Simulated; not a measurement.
# Zn2C2O6S2LaK, a composed functional: a self-consistent calculation at fixed positions

Program: an electronic-structure code (development build), plane waves with its own PAW datasets. The cell is a stack of two films. It was generated, and needn't be a real material.

## Input

Lengths are in Å, energies in eV and positions fractional. Keys for the starting density, mixing and convergence are left out.

```yaml
crystal:
  lattice:
    - [4.509164, -0.0445, -0.039524]
    - [-2.216039, -3.940008, 0.055055]
    - [-0.116205, -0.119817, 13.381838]
  atoms:
    - { symbol: Zn, position: [0.946681, 0.943732, 0.155385] }
    - { symbol: Zn, position: [0.617204, 0.274837, 0.365611] }
    - { symbol: C, position: [0.615605, 0.272972, 0.050266] }
    - { symbol: C, position: [0.2954, 0.612928, 0.258117] }
    - { symbol: O, position: [0.610176, 0.554221, 0.054567] }
    - { symbol: O, position: [0.894136, 0.264926, 0.052008] }
    - { symbol: O, position: [0.33547, 0.985233, 0.052877] }
    - { symbol: O, position: [0.284591, 0.332074, 0.261072] }
    - { symbol: O, position: [0.997447, 0.606367, 0.261866] }
    - { symbol: O, position: [0.553281, 0.883879, 0.259065] }
    - { symbol: S, position: [0.016095, 0.361808, 0.895633] }
    - { symbol: S, position: [0.354605, 0.03233, 0.677033] }
    - { symbol: La, position: [0.695484, 0.701152, 0.783515] }
    - { symbol: K, position: [0.008672, 0.362016, 0.533812] }
kpoints:
  mp_grid: { grid: [5, 5, 2], shift: [0.0, 0.0, 0.0] }
magnetization:
  spin_polarized: false
scf:
  occupations: { method: fermi_dirac }
  lower_state_search: "off"
hamiltonian:
  pseudopotentials: { kind: paw }
  xc: { exchange: pbe, correlation: lda }
basis:
  ecutwfc: 420
```

## Result

- Free energy: -20380.6713 eV per cell, -1455.7622 eV per atom (its zero depends on the PAW datasets)
- Energy extrapolated to zero smearing: -20380.5568 eV per cell
- Valence electrons: 100
- k-points at the start of the run: 26
- Spin: not polarised

Electrons near each atom are the smooth valence density's integral over a sphere (radii in Å: Zn 1.40, C 1.06, O 0.95, S 1.32, La 1.40, K 1.40). The spheres may overlap, only waves up to 11 Å⁻¹ are summed, and the values aren't ionic charges.

| Atom | Electrons |
|---|---|
| Zn 1 | 11.18 |
| Zn 2 | 11.11 |
| C 3 | 5.95 |
| C 4 | 6.27 |
| O 5 | 5.93 |
| O 6 | 5.95 |
| O 7 | 5.89 |
| O 8 | 6.05 |
| O 9 | 5.94 |
| O 10 | 6.09 |
| S 11 | 5.21 |
| S 12 | 5.37 |
| La 13 | 8.11 |
| K 14 | 7.88 |

Long-wave Fourier components of the smooth valence density, as its integral over the cell times exp(-iG·r), in electrons:

| h k l | d, Å | Re | Im |
|---|---|---|---|
| 0 0 1 | 13.379 | 13.7 | -26.5 |
| 0 0 2 | 6.689 | -12.1 | -8.04 |
| 0 0 3 | 4.460 | 5.79 | -3.49 |
| 0 1 0 | 3.961 | -2.15 | -10.6 |
| 1 0 0 | 3.952 | 1.36 | 9.07 |
| 1 -1 0 | 3.885 | -3.34 | -2.87 |
| 0 1 1 | 3.817 | 1.66 | 4.80 |
| 1 0 -1 | 3.797 | 2.25 | 3.21 |
| 1 0 1 | 3.783 | 3.81 | 4.13 |
| 0 1 -1 | 3.780 | 9.60 | 8.63 |
| 1 -1 -1 | 3.755 | 12.2 | -1.25 |
| 1 -1 1 | 3.707 | 7.21 | 1.48 |
| 0 1 2 | 3.436 | 3.03 | -29.1 |
| 1 0 -2 | 3.412 | 8.69 | 13.1 |

This state isn't known to be the ground state.
